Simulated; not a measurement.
# PbBi2Cl2O4, PBE: a self-consistent calculation at fixed positions

Program: an electronic-structure code (development build), plane waves with its own PAW datasets. The cell is a crystal's, with a point defect. It was generated, and needn't be a real material.

## Input

Lengths are in Å, energies in eV and positions fractional. Keys for the starting density, mixing and convergence are left out.

```yaml
crystal:
  lattice:
    - [-5.706459, 0.077109, -0.028586]
    - [0.076397, -5.388978, -0.052858]
    - [2.88479, 0.020348, 6.039758]
  atoms:
    - { symbol: Pb, position: [0.606095, 0.295549, 0.219768] }
    - { symbol: Bi, position: [0.073705, 0.811716, 0.165841] }
    - { symbol: Bi, position: [0.881727, 0.221126, 0.802602] }
    - { symbol: Cl, position: [0.70968, 0.78233, 0.43803] }
    - { symbol: Cl, position: [0.266747, 0.259733, 0.519414] }
    - { symbol: O, position: [0.757826, 0.001495, 0.994627] }
    - { symbol: O, position: [0.221283, 0.467518, 0.994824] }
    - { symbol: O, position: [0.278452, 0.984436, 0.055617] }
    - { symbol: O, position: [0.713569, 0.536855, 0.952819] }
kpoints:
  mp_grid: { grid: [4, 4, 3], shift: [0.0, 0.5, 0.0] }
magnetization:
  spin_polarized: false
scf:
  occupations: { method: fermi_dirac }
  lower_state_search: "off"
hamiltonian:
  pseudopotentials: { kind: paw }
  xc: pbe
total_charge: 1
basis:
  ecutwfc: 420
```

## Result

- Free energy: -41129.2058 eV per cell, -4569.9118 eV per atom (its zero depends on the PAW datasets)
- Energy extrapolated to zero smearing: -41129.0773 eV per cell
- Valence electrons: 81
- k-points at the start of the run: 24
- Spin: not polarised

Electrons near each atom are the smooth valence density's integral over a sphere (radii in Å: Pb 1.40, Bi 1.40, Cl 1.28, O 0.95). The spheres may overlap, only waves up to 11 Å⁻¹ are summed, and the values aren't ionic charges.

| Atom | Electrons |
|---|---|
| Pb 1 | 11.73 |
| Bi 2 | 13.07 |
| Bi 3 | 12.66 |
| Cl 4 | 6.08 |
| Cl 5 | 6.04 |
| O 6 | 5.67 |
| O 7 | 5.47 |
| O 8 | 5.67 |
| O 9 | 5.37 |

Long-wave Fourier components of the smooth valence density, as its integral over the cell times exp(-iG·r), in electrons:

| h k l | d, Å | Re | Im |
|---|---|---|---|
| 0 0 1 | 6.024 | 22.8 | -11.6 |
| 0 1 0 | 5.387 | 4.45 | -10.6 |
| 1 0 -1 | 5.177 | 13.1 | -6.06 |
| 1 0 0 | 5.135 | 7.17 | 9.02 |
| 0 1 -1 | 4.056 | -9.02 | 3.26 |
| 0 1 1 | 3.977 | 11.9 | -1.78 |
| 1 -1 0 | 3.780 | 0.52 | -7.11 |
| 1 -1 -1 | 3.764 | 14.2 | -3.29 |
| 1 1 -1 | 3.702 | -1.19 | 6.61 |
| 1 1 0 | 3.656 | 10.9 | 5.69 |
| 1 0 -2 | 3.301 | 9.78 | -6.99 |
| 1 0 1 | 3.268 | 0.44 | 7.09 |
| 0 0 2 | 3.012 | 4.79 | -3.01 |
| 2 0 -1 | 2.852 | 11.2 | 1.62 |

This state isn't known to be the ground state.
